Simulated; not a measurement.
# Li2As2Se4C4B4Nd2, PBE: a self-consistent calculation at fixed positions

Program: an electronic-structure code (development build), plane waves with its own PAW datasets. The cell is a stack of two films. It was generated, and needn't be a real material.

## Input

Lengths are in Å, energies in eV and positions fractional. Keys for the starting density, mixing and convergence are left out.

```yaml
crystal:
  lattice:
    - [5.437822, 0.000683, -0.001348]
    - [-0.132091, -5.4372, 0.000362]
    - [-0.00242, -0.000592, 9.75739]
  atoms:
    - { symbol: Li, position: [0.544502, 0.758126, 0.456229] }
    - { symbol: Li, position: [0.465736, 0.356652, 0.120528] }
    - { symbol: As, position: [0.993467, 0.296842, 0.407601] }
    - { symbol: As, position: [0.033401, 0.763692, 0.174876] }
    - { symbol: Se, position: [0.038501, 0.736204, 0.445769] }
    - { symbol: Se, position: [0.015391, 0.315867, 0.150874] }
    - { symbol: Se, position: [0.536088, 0.31321, 0.455141] }
    - { symbol: Se, position: [0.483012, 0.774533, 0.154375] }
    - { symbol: C, position: [0.537911, 0.179208, 0.706435] }
    - { symbol: C, position: [0.012363, 0.352227, 0.696651] }
    - { symbol: C, position: [0.233495, 0.843413, 0.695908] }
    - { symbol: C, position: [0.725431, 0.654441, 0.699946] }
    - { symbol: B, position: [0.717572, 0.353287, 0.682979] }
    - { symbol: B, position: [0.273582, 0.135017, 0.684469] }
    - { symbol: B, position: [0.02636, 0.622313, 0.710001] }
    - { symbol: B, position: [0.503309, 0.856639, 0.691497] }
    - { symbol: Nd, position: [0.90215, 0.993169, 0.893034] }
    - { symbol: Nd, position: [0.357753, 0.513429, 0.885197] }
kpoints:
  mp_grid: { grid: [4, 4, 2], shift: [0.5, 0.5, 0.0] }
magnetization:
  spin_polarized: false
scf:
  occupations: { method: fermi_dirac }
  lower_state_search: "off"
hamiltonian:
  pseudopotentials: { kind: paw }
  xc: pbe
basis:
  ecutwfc: 420
```

## Result

- Free energy: -48284.5864 eV per cell, -2682.4770 eV per atom (its zero depends on the PAW datasets)
- Energy extrapolated to zero smearing: -48283.9208 eV per cell
- Valence electrons: 156
- k-points at the start of the run: 16
- Spin: not polarised

Electrons near each atom are the smooth valence density's integral over a sphere (radii in Å: Li 1.40, As 1.40, Se 1.40, C 1.06, B 1.15, Nd 1.40). The spheres may overlap, only waves up to 11 Å⁻¹ are summed, and the values aren't ionic charges.

| Atom | Electrons |
|---|---|
| Li 1 | 2.76 |
| Li 2 | 2.98 |
| As 3 | 13.92 |
| As 4 | 14.03 |
| Se 5 | 15.01 |
| Se 6 | 15.14 |
| Se 7 | 14.99 |
| Se 8 | 15.07 |
| C 9 | 4.46 |
| C 10 | 4.11 |
| C 11 | 4.29 |
| C 12 | 4.02 |
| B 13 | 3.98 |
| B 14 | 3.54 |
| B 15 | 3.76 |
| B 16 | 3.59 |
| Nd 17 | 11.51 |
| Nd 18 | 11.63 |

Long-wave Fourier components of the smooth valence density, as its integral over the cell times exp(-iG·r), in electrons:

| h k l | d, Å | Re | Im |
|---|---|---|---|
| 0 0 1 | 9.757 | -6.78 | -16.4 |
| 0 1 0 | 5.437 | -14.9 | 4.27 |
| 1 0 0 | 5.436 | 21.9 | -7.05 |
| 0 0 2 | 4.879 | -1.30 | -3.32 |
| 1 0 -1 | 4.750 | 1.67 | 10.4 |
| 0 1 1 | 4.750 | 12.2 | 18.4 |
| 0 1 -1 | 4.749 | 1.56 | 7.54 |
| 1 0 1 | 4.748 | -5.00 | -21.2 |
| 1 -1 0 | 3.892 | -5.85 | 6.46 |
| 1 1 0 | 3.798 | 11.6 | 5.69 |
| 1 0 -2 | 3.632 | 0.51 | -2.23 |
| 0 1 2 | 3.631 | 9.41 | -12.4 |
| 0 1 -2 | 3.631 | -18.1 | -7.06 |
| 1 0 2 | 3.630 | -5.98 | 8.05 |

This state isn't known to be the ground state.
